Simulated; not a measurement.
# Cs2F6YTl, LDA: a self-consistent calculation at fixed positions

Program: an electronic-structure code (development build), plane waves with its own PAW datasets. The cell is a known structure type with other elements put in, at an estimated volume. It was generated, and needn't be a real material.

## Input

Lengths are in Å, energies in eV and positions fractional. Keys for the starting density, mixing and convergence are left out.

```yaml
crystal:
  lattice:
    - [0.0, 4.660724, 4.660724]
    - [4.660724, 0.0, 4.660724]
    - [4.660724, 4.660724, 0.0]
  atoms:
    - { symbol: Cs, position: [0.25, 0.25, 0.25] }
    - { symbol: Cs, position: [0.75, 0.75, 0.75] }
    - { symbol: F, position: [0.78, 0.22, 0.22] }
    - { symbol: F, position: [0.22, 0.78, 0.22] }
    - { symbol: F, position: [0.22, 0.78, 0.78] }
    - { symbol: F, position: [0.78, 0.22, 0.78] }
    - { symbol: F, position: [0.22, 0.22, 0.78] }
    - { symbol: F, position: [0.78, 0.78, 0.22] }
    - { symbol: "Y", position: [0.0, 0.0, 0.0] }
    - { symbol: Tl, position: [0.5, 0.5, 0.5] }
kpoints:
  mp_grid: { grid: [4, 4, 4], shift: [0.0, 0.0, 0.0] }
magnetization:
  spin_polarized: false
scf:
  occupations: { method: fermi_dirac }
  lower_state_search: "off"
hamiltonian:
  pseudopotentials: { kind: paw }
  xc: lda
basis:
  ecutwfc: 420
```

## Result

- Free energy: -30678.3652 eV per cell, -3067.8365 eV per atom (its zero depends on the PAW datasets)
- Energy extrapolated to zero smearing: -30678.3652 eV per cell
- Valence electrons: 84
- k-points at the start of the run: 8
- Spin: not polarised

Electrons near each atom are the smooth valence density's integral over a sphere (radii in Å: Cs 1.40, F 0.96, Y 1.40, Tl 1.40). The spheres may overlap, only waves up to 11 Å⁻¹ are summed, and the values aren't ionic charges.

| Atom | Electrons |
|---|---|
| Cs 1 | 6.66 |
| Cs 2 | 6.66 |
| F 3 | 6.71 |
| F 4 | 6.71 |
| F 5 | 6.71 |
| F 6 | 6.71 |
| F 7 | 6.71 |
| F 8 | 6.71 |
| Y 9 | 9.68 |
| Tl 10 | 11.18 |

Long-wave Fourier components of the smooth valence density, as its integral over the cell times exp(-iG·r), in electrons:

| h k l | d, Å | Re | Im |
|---|---|---|---|
| 0 0 1 | 5.382 | 5.33 | 0.00 |
| 0 1 0 | 5.382 | 5.33 | 0.00 |
| 1 0 0 | 5.382 | 5.33 | 0.00 |
| 1 1 1 | 5.382 | 5.33 | 0.00 |
| 0 1 1 | 4.661 | 20.2 | 0.00 |
| 1 0 1 | 4.661 | 20.2 | 0.00 |
| 1 1 0 | 4.661 | 20.2 | 0.00 |
| 1 2 1 | 3.296 | 10.6 | 0.00 |
| 2 1 1 | 3.296 | 10.6 | 0.00 |
| 0 1 -1 | 3.296 | 10.6 | 0.00 |
| 1 0 -1 | 3.296 | 10.6 | 0.00 |
| 1 1 2 | 3.296 | 10.6 | 0.00 |
| 1 -1 0 | 3.296 | 10.6 | 0.00 |
| 0 1 2 | 2.811 | -3.23 | 0.00 |

This state isn't known to be the ground state.
